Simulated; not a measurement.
# SrBe2Ti2Ni4, PBE: a self-consistent calculation at fixed positions

Program: an electronic-structure code (development build), plane waves with its own PAW datasets. The cell is a stack of two films. It was generated, and needn't be a real material.

## Input

Lengths are in Å, energies in eV and positions fractional. Keys for the starting density, mixing and convergence are left out.

```yaml
crystal:
  lattice:
    - [4.181011, 0.071835, 0.006955]
    - [-1.667174, 3.781415, -0.090384]
    - [0.016512, -0.229403, 9.723566]
  atoms:
    - { symbol: Sr, position: [0.899441, 0.526094, 0.190485] }
    - { symbol: Be, position: [0.768863, 0.185933, 0.433403] }
    - { symbol: Be, position: [0.43591, 0.524303, 0.734483] }
    - { symbol: Ti, position: [0.071543, 0.848285, 0.582828] }
    - { symbol: Ti, position: [0.735874, 0.17679, 0.882082] }
    - { symbol: Ni, position: [0.414808, 0.507892, 0.510703] }
    - { symbol: Ni, position: [0.088371, 0.845367, 0.80705] }
    - { symbol: Ni, position: [0.760249, 0.188333, 0.660079] }
    - { symbol: Ni, position: [0.42358, 0.513304, 0.965042] }
kpoints:
  mp_grid: { grid: [5, 5, 2], shift: [0.0, 0.0, 0.5] }
magnetization:
  spin_polarized: false
scf:
  occupations: { method: fermi_dirac }
  lower_state_search: "off"
hamiltonian:
  pseudopotentials: { kind: paw }
  xc: pbe
basis:
  ecutwfc: 420
```

## Result

- Free energy: -32087.8238 eV per cell, -3565.3138 eV per atom (its zero depends on the PAW datasets)
- Energy extrapolated to zero smearing: -32087.7092 eV per cell
- Valence electrons: 110
- k-points at the start of the run: 25
- Spin: not polarised

Electrons near each atom are the smooth valence density's integral over a sphere (radii in Å: Sr 1.40, Be 1.31, Ti 1.40, Ni 1.38). The spheres may overlap, only waves up to 11 Å⁻¹ are summed, and the values aren't ionic charges.

| Atom | Electrons |
|---|---|
| Sr 1 | 8.04 |
| Be 2 | 1.72 |
| Be 3 | 2.07 |
| Ti 4 | 11.15 |
| Ti 5 | 11.15 |
| Ni 6 | 17.63 |
| Ni 7 | 17.81 |
| Ni 8 | 17.99 |
| Ni 9 | 17.59 |

Long-wave Fourier components of the smooth valence density, as its integral over the cell times exp(-iG·r), in electrons:

| h k l | d, Å | Re | Im |
|---|---|---|---|
| 0 0 1 | 9.716 | -3.57 | 42.0 |
| 0 0 2 | 4.858 | 11.8 | -2.05 |
| 1 0 0 | 3.854 | -1.61 | 1.31 |
| 0 1 0 | 3.806 | -13.5 | 0.08 |
| 1 0 -1 | 3.602 | 1.57 | -7.07 |
| 0 1 -1 | 3.602 | -5.25 | -15.6 |
| 1 0 1 | 3.564 | -4.87 | 6.94 |
| 0 1 1 | 3.489 | -1.43 | 18.8 |
| 1 -1 0 | 3.461 | 2.14 | -0.52 |
| 1 -1 1 | 3.291 | 3.82 | -8.61 |
| 0 0 3 | 3.239 | -10.2 | 21.0 |
| 1 -1 -1 | 3.232 | -4.40 | 5.13 |
| 0 1 -2 | 3.066 | -20.9 | 0.60 |
| 1 0 -2 | 3.042 | -41.0 | -9.90 |

This state isn't known to be the ground state.
